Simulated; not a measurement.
# Ir4Cm2, r2SCAN with spin-orbit coupling: a self-consistent calculation at fixed positions

Program: an electronic-structure code (development build), plane waves with its own PAW datasets. The cell is a known structure type with other elements put in, then strained and with its atoms displaced. It was generated, and needn't be a real material.

## Input

Lengths are in Å, energies in eV and positions fractional. Keys for the starting density, mixing and convergence are left out.

```yaml
crystal:
  lattice:
    - [-0.080713, 3.870866, 3.808184]
    - [3.618964, -0.05786, 3.785331]
    - [3.714427, 3.943476, -0.153323]
  atoms:
    - { symbol: Ir, position: [0.706827, 0.696863, 0.583416], spin: 1, spin_axis: [-0.01486, 0.71278, 0.70123] }
    - { symbol: Ir, position: [0.136966, 0.637592, 0.583161], spin: 1, spin_axis: [-0.01486, 0.71278, 0.70123] }
    - { symbol: Ir, position: [0.566238, 0.587758, 0.18454], spin: 1, spin_axis: [-0.01486, 0.71278, 0.70123] }
    - { symbol: Ir, position: [0.612166, 0.125714, 0.64042], spin: 1, spin_axis: [-0.01486, 0.71278, 0.70123] }
    - { symbol: Cm, position: [0.029582, 0.027449, 0.917738], spin: 7, spin_axis: [-0.01486, 0.71278, 0.70123] }
    - { symbol: Cm, position: [0.294468, 0.236889, 0.264238], spin: 7, spin_axis: [-0.01486, 0.71278, 0.70123] }
kpoints:
  mp_grid: { grid: [4, 4, 4], shift: [0.0, 0.5, 0.0] }
magnetization:
  noncollinear: true
  spin_orbit: true
scf:
  occupations: { method: fermi_dirac }
hamiltonian:
  pseudopotentials: { kind: paw_fr }
  xc: r2scan
basis:
  ecutwfc: 500
```

## Result

- Free energy: -80044.2288 eV per cell, -13340.7048 eV per atom (its zero depends on the PAW datasets)
- Energy extrapolated to zero smearing: -80044.1468 eV per cell
- Valence electrons: 104
- k-points at the start of the run: 64
- Spin: spinor wavefunctions
- Total spin moment of the cell: about (-0.2, 9.4, 9.3) μB

Electrons near each atom are the smooth valence density's integral over a sphere (radii in Å: Ir 1.40, Cm 1.40). The spheres may overlap, only waves up to 11 Å⁻¹ are summed, and the values aren't ionic charges. The spin moments are the program's own, under a smooth weight round each atom that overlaps its neighbours', so an atom can show some of a neighbour's spin and they needn't add up to the total.

| Atom | Electrons | Spin moment (x, y, z), μB |
|---|---|---|
| Ir 1 | 16.69 | 0.00, -0.10, -0.10 |
| Ir 2 | 16.67 | 0.00, -0.07, -0.07 |
| Ir 3 | 16.31 | 0.00, -0.07, -0.06 |
| Ir 4 | 16.47 | 0.00, -0.07, -0.07 |
| Cm 5 | 15.45 | -0.09, 4.31, 4.24 |
| Cm 6 | 15.57 | -0.09, 4.27, 4.20 |

Long-wave Fourier components of the smooth valence density, as its integral over the cell times exp(-iG·r), in electrons:

| h k l | d, Å | Re | Im |
|---|---|---|---|
| 0 0 1 | 4.551 | -15.9 | 4.75 |
| 1 0 0 | 4.444 | -7.88 | 1.61 |
| 0 1 0 | 4.398 | -0.94 | 4.71 |
| 1 1 1 | 4.316 | 4.86 | -14.8 |
| 1 0 1 | 3.934 | -5.38 | 8.51 |
| 1 1 0 | 3.869 | -2.68 | 5.42 |
| 0 1 1 | 3.704 | 2.10 | 4.28 |
| 0 1 -1 | 2.806 | 14.3 | -19.6 |
| 1 0 -1 | 2.740 | 15.0 | -15.1 |
| 2 1 1 | 2.714 | 19.9 | 8.95 |
| 1 1 2 | 2.701 | 14.7 | 9.45 |
| 1 -1 0 | 2.693 | 16.2 | -3.27 |
| 1 2 1 | 2.615 | 20.2 | 10.4 |
| 1 0 2 | 2.390 | 23.8 | 17.9 |

This state isn't known to be the ground state. An open f shell has many self-consistent states, and a run often ends in a higher one.
